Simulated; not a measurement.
# Ca2Ni2Ga4, a composed functional: a self-consistent calculation at fixed positions

Program: an electronic-structure code (development build), plane waves with its own PAW datasets. The cell is strained, with displaced atoms. It was generated, and needn't be a real material.

## Input

Lengths are in Å, energies in eV and positions fractional. Keys for the starting density, mixing and convergence are left out.

```yaml
crystal:
  lattice:
    - [4.072817, 0.000423, 0.001148]
    - [2.035869, -5.200043, 0.000458]
    - [-0.001969, -0.000156, -6.980646]
  atoms:
    - { symbol: Ca, position: [0.445426, 0.112167, 0.250946] }
    - { symbol: Ca, position: [0.562742, 0.87547, 0.75202] }
    - { symbol: Ni, position: [0.277764, 0.436581, 0.74738] }
    - { symbol: Ni, position: [0.721178, 0.559395, 0.242983] }
    - { symbol: Ga, position: [0.156404, 0.679805, 0.447108] }
    - { symbol: Ga, position: [0.835862, 0.310567, 0.942985] }
    - { symbol: Ga, position: [0.839347, 0.309799, 0.558242] }
    - { symbol: Ga, position: [0.148341, 0.677598, 0.052996] }
kpoints:
  mp_grid: { grid: [5, 4, 3], shift: [0.0, 0.5, 0.0] }
magnetization:
  spin_polarized: false
scf:
  occupations: { method: fermi_dirac }
  lower_state_search: "off"
hamiltonian:
  pseudopotentials: { kind: paw }
  xc: { exchange: r2scan, correlation: pbe }
basis:
  ecutwfc: 500
```

## Result

- Free energy: -30495.3079 eV per cell, -3811.9135 eV per atom (its zero depends on the PAW datasets)
- Energy extrapolated to zero smearing: -30495.2572 eV per cell
- Valence electrons: 108
- k-points at the start of the run: 30
- Spin: not polarised

Electrons near each atom are the smooth valence density's integral over a sphere (radii in Å: Ca 1.40, Ni 1.38, Ga 1.40). The spheres may overlap, only waves up to 11 Å⁻¹ are summed, and the values aren't ionic charges.

| Atom | Electrons |
|---|---|
| Ca 1 | 8.47 |
| Ca 2 | 8.48 |
| Ni 3 | 17.82 |
| Ni 4 | 17.79 |
| Ga 5 | 12.08 |
| Ga 6 | 12.12 |
| Ga 7 | 12.10 |
| Ga 8 | 12.11 |

Long-wave Fourier components of the smooth valence density, as its integral over the cell times exp(-iG·r), in electrons:

| h k l | d, Å | Re | Im |
|---|---|---|---|
| 0 0 1 | 6.981 | 0.56 | 0.68 |
| 0 1 0 | 5.200 | -36.8 | -0.56 |
| 0 1 1 | 4.170 | 14.8 | 0.36 |
| 0 1 -1 | 4.170 | -15.8 | 0.39 |
| 1 0 0 | 3.793 | 4.75 | 1.02 |
| 1 1 0 | 3.792 | 3.63 | 1.21 |
| 0 0 2 | 3.490 | -11.5 | -1.66 |
| 1 0 -1 | 3.333 | -12.8 | 1.15 |
| 1 1 -1 | 3.333 | 12.2 | -1.17 |
| 1 0 1 | 3.332 | 13.1 | 1.45 |
| 1 1 1 | 3.332 | -13.2 | 0.09 |
| 0 1 2 | 2.898 | 5.94 | 2.00 |
| 0 1 -2 | 2.898 | 5.80 | -1.51 |
| 1 -1 0 | 2.640 | -24.0 | 0.27 |

This state isn't known to be the ground state.
